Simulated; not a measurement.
# Pd6La2, r2SCAN: a self-consistent calculation at fixed positions

Program: an electronic-structure code (development build), plane waves with its own PAW datasets. The cell is a slab in vacuum. It was generated, and needn't be a real material.

## Input

Lengths are in Å, energies in eV and positions fractional. Keys for the starting density, mixing and convergence are left out.

```yaml
crystal:
  lattice:
    - [6.057753, 0.0, 0.0]
    - [3.205511, 5.317635, 0.0]
    - [0.0, 0.0, 19.94104824]
  atoms:
    - { symbol: Pd, position: [0.20286, 0.650215, 0.42625643] }
    - { symbol: Pd, position: [0.580836, 0.934272, 0.55739146] }
    - { symbol: Pd, position: [0.670556, 0.631249, 0.44059199] }
    - { symbol: Pd, position: [0.031153, 0.935325, 0.56797729] }
    - { symbol: Pd, position: [0.703698, 0.145169, 0.44715038] }
    - { symbol: Pd, position: [0.027459, 0.422173, 0.553234] }
    - { symbol: La, position: [0.201747, 0.119821, 0.44719456] }
    - { symbol: La, position: [0.524186, 0.414531, 0.57374357] }
kpoints:
  mp_grid: { grid: [4, 4, 1], shift: [0.0, 0.0, 0.0] }
magnetization:
  spin_polarized: false
scf:
  occupations: { method: fermi_dirac, width: 0.093 }
  lower_state_search: "off"
hamiltonian:
  pseudopotentials: { kind: paw }
  xc: r2scan
efield:
  axis: 3
  dipole_correction: true
basis:
  ecutwfc: 500
```

## Result

- Free energy: -54444.7499 eV per cell, -6805.5937 eV per atom (its zero depends on the PAW datasets)
- Energy extrapolated to zero smearing: -54444.7168 eV per cell
- Valence electrons: 130
- k-points at the start of the run: 10
- Spin: not polarised

Electrons near each atom are the smooth valence density's integral over a sphere (radii in Å: Pd 1.40, La 1.40). The spheres may overlap, only waves up to 11 Å⁻¹ are summed, and the values aren't ionic charges.

| Atom | Electrons |
|---|---|
| Pd 1 | 17.12 |
| Pd 2 | 17.25 |
| Pd 3 | 17.20 |
| Pd 4 | 17.19 |
| Pd 5 | 17.22 |
| Pd 6 | 17.26 |
| La 7 | 8.30 |
| La 8 | 8.20 |

Long-wave Fourier components of the smooth valence density, as its integral over the cell times exp(-iG·r), in electrons:

| h k l | d, Å | Re | Im |
|---|---|---|---|
| 0 0 1 | 19.941 | -119 | 0.52 |
| 0 0 2 | 9.970 | 88.3 | -0.77 |
| 0 0 3 | 6.647 | -46.7 | 0.67 |
| 1 1 0 | 5.338 | 2.12 | 6.21 |
| 0 1 0 | 5.318 | 3.79 | 7.85 |
| 1 0 0 | 5.188 | 4.52 | 9.48 |
| 1 1 1 | 5.157 | -0.13 | -10.6 |
| 1 1 -1 | 5.157 | -1.57 | 0.22 |
| 0 1 1 | 5.138 | -0.33 | 0.31 |
| 0 1 -1 | 5.138 | -7.33 | -13.4 |
| 1 0 1 | 5.021 | -4.06 | -4.58 |
| 1 0 -1 | 5.021 | -4.09 | -14.3 |
| 0 0 4 | 4.985 | 4.02 | -0.39 |
| 1 1 2 | 4.706 | -3.68 | 12.8 |

This state isn't known to be the ground state.
